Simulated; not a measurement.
# Eu2Au2Sn2, PBE +U: a self-consistent calculation at fixed positions

Program: an electronic-structure code (development build), plane waves with its own PAW datasets. The cell is a known structure type with other elements put in, at an estimated volume. It was generated, and needn't be a real material.

## Input

Lengths are in Å, energies in eV and positions fractional. Keys for the starting density, mixing and convergence are left out.

```yaml
crystal:
  lattice:
    - [-2.4010941, 3.84665607, 4.11280646]
    - [4.8021882, 0.0, 0.0]
    - [2.4010941, 3.84665607, -4.11280646]
  atoms:
    - { symbol: Eu, position: [0.2064, 0.7064, 0.7936] }
    - { symbol: Eu, position: [0.62735, 0.62735, 0.37265] }
    - { symbol: Au, position: [0.21675, 0.00243, 0.21189] }
    - { symbol: Au, position: [0.78811, 0.00243, 0.78325] }
    - { symbol: Sn, position: [0.64588, 0.33353, 0.97882] }
    - { symbol: Sn, position: [0.02118, 0.33353, 0.35412] }
kpoints:
  mp_grid: { grid: [3, 4, 3], shift: [0.0, 0.0, 0.0] }
magnetization:
  spin_polarized: true
scf:
  occupations: { method: fermi_dirac, width: 0.1288 }
hamiltonian:
  pseudopotentials: { kind: paw }
  xc: pbe
  hubbard:
    projectors: all-electron-ortho-atomic
    sites: [{ species: Eu, l: f, u: 4.66, j: 0.81 }]
basis:
  ecutwfc: 420
```

## Result

- Free energy: -55884.1245 eV per cell, -9314.0207 eV per atom (its zero depends on the PAW datasets)
- Energy extrapolated to zero smearing: -55884.0625 eV per cell
- Valence electrons: 100
- k-points at the start of the run: 14
- Spin: collinear
- Total spin moment of the cell: about 14.2 μB

Electrons near each atom are the smooth valence density's integral over a sphere (radii in Å: Eu 1.40, Au 1.40, Sn 1.40). The spheres may overlap, only waves up to 11 Å⁻¹ are summed, and the values aren't ionic charges. The spin moments are the program's own, from other spheres that don't overlap.

| Atom | Electrons | Spin moment, μB |
|---|---|---|
| Eu 1 | 14.84 | 6.94 |
| Eu 2 | 14.87 | 6.92 |
| Au 3 | 17.87 | -0.01 |
| Au 4 | 17.87 | -0.01 |
| Sn 5 | 12.38 | -0.01 |
| Sn 6 | 12.38 | -0.01 |

Long-wave Fourier components of the smooth valence density, as its integral over the cell times exp(-iG·r), in electrons:

| h k l | d, Å | Re | Im |
|---|---|---|---|
| 0 0 1 | 5.619 | 5.82 | -4.23 |
| 1 0 0 | 5.619 | 5.82 | 4.23 |
| 0 1 0 | 4.147 | 7.12 | 2.40 |
| 1 -1 -1 | 4.147 | 7.12 | 2.40 |
| 1 0 -1 | 4.113 | 8.16 | -1.77 |
| 0 1 1 | 4.074 | -1.34 | 0.00 |
| 1 -1 0 | 4.074 | -1.34 | 0.00 |
| 1 0 1 | 3.847 | -15.9 | 0.00 |
| 0 1 -1 | 2.894 | 15.8 | -9.90 |
| 1 1 0 | 2.894 | 15.8 | -9.90 |
| 1 -1 -2 | 2.894 | 15.8 | -9.90 |
| 2 -1 -1 | 2.894 | 15.8 | -9.90 |
| 0 1 2 | 2.820 | -23.3 | -25.3 |
| 1 1 1 | 2.820 | -23.4 | 25.3 |

This state isn't known to be the ground state.
